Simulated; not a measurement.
# C4K2Rh2, r2SCAN: a self-consistent calculation at fixed positions

Program: an electronic-structure code (development build), plane waves with its own PAW datasets. The cell is a known structure type with other elements put in, then strained and with its atoms displaced. It was generated, and needn't be a real material.

## Input

Lengths are in Å, energies in eV and positions fractional. Keys for the starting density, mixing and convergence are left out.

```yaml
crystal:
  lattice:
    - [4.914959, 0.072069, 0.043079]
    - [0.072069, 4.914079, -0.013798]
    - [0.066751, -0.02138, 7.561187]
  atoms:
    - { symbol: C, position: [0.138679, 0.506045, 0.482959] }
    - { symbol: C, position: [0.4895, 0.132389, 0.99491] }
    - { symbol: C, position: [0.873348, 0.49718, 0.497179] }
    - { symbol: C, position: [0.508323, 0.875553, 0.988553] }
    - { symbol: K, position: [0.983631, 0.011435, 0.242579] }
    - { symbol: K, position: [0.011415, 0.021548, 0.755865] }
    - { symbol: Rh, position: [0.502703, 0.511325, 0.998979] }
    - { symbol: Rh, position: [0.506171, 0.494999, 0.507925] }
kpoints:
  mp_grid: { grid: [4, 4, 3], shift: [0.0, 0.5, 0.5] }
magnetization:
  spin_polarized: false
scf:
  occupations: { method: fermi_dirac, width: 0.1202 }
  lower_state_search: "off"
hamiltonian:
  pseudopotentials: { kind: paw }
  xc: r2scan
basis:
  ecutwfc: 500
```

## Result

- Free energy: -16916.2122 eV per cell, -2114.5265 eV per atom (its zero depends on the PAW datasets)
- Energy extrapolated to zero smearing: -16916.0884 eV per cell
- Valence electrons: 68
- k-points at the start of the run: 24
- Spin: not polarised

Electrons near each atom are the smooth valence density's integral over a sphere (radii in Å: C 1.06, K 1.40, Rh 1.40). The spheres may overlap, only waves up to 11 Å⁻¹ are summed, and the values aren't ionic charges.

| Atom | Electrons |
|---|---|
| C 1 | 4.34 |
| C 2 | 4.39 |
| C 3 | 4.37 |
| C 4 | 4.50 |
| K 5 | 7.81 |
| K 6 | 7.81 |
| Rh 7 | 16.66 |
| Rh 8 | 16.70 |

Long-wave Fourier components of the smooth valence density, as its integral over the cell times exp(-iG·r), in electrons:

| h k l | d, Å | Re | Im |
|---|---|---|---|
| 0 0 1 | 7.560 | 0.67 | 0.82 |
| 1 0 0 | 4.913 | -16.7 | 0.79 |
| 0 1 0 | 4.912 | -16.6 | -0.91 |
| 1 0 1 | 4.153 | -8.71 | -1.44 |
| 0 1 -1 | 4.131 | 10.4 | 1.33 |
| 0 1 1 | 4.108 | 11.0 | 0.93 |
| 1 0 -1 | 4.087 | -10.3 | 1.08 |
| 0 0 2 | 3.780 | 24.3 | 0.11 |
| 1 1 0 | 3.526 | 27.7 | -1.91 |
| 1 -1 0 | 3.424 | 27.5 | 1.14 |
| 1 1 1 | 3.206 | 1.50 | -0.48 |
| 1 1 -1 | 3.185 | -1.54 | -1.51 |
| 1 -1 1 | 3.138 | 1.38 | 1.96 |
| 1 -1 -1 | 3.100 | -0.03 | 0.51 |

This state isn't known to be the ground state.
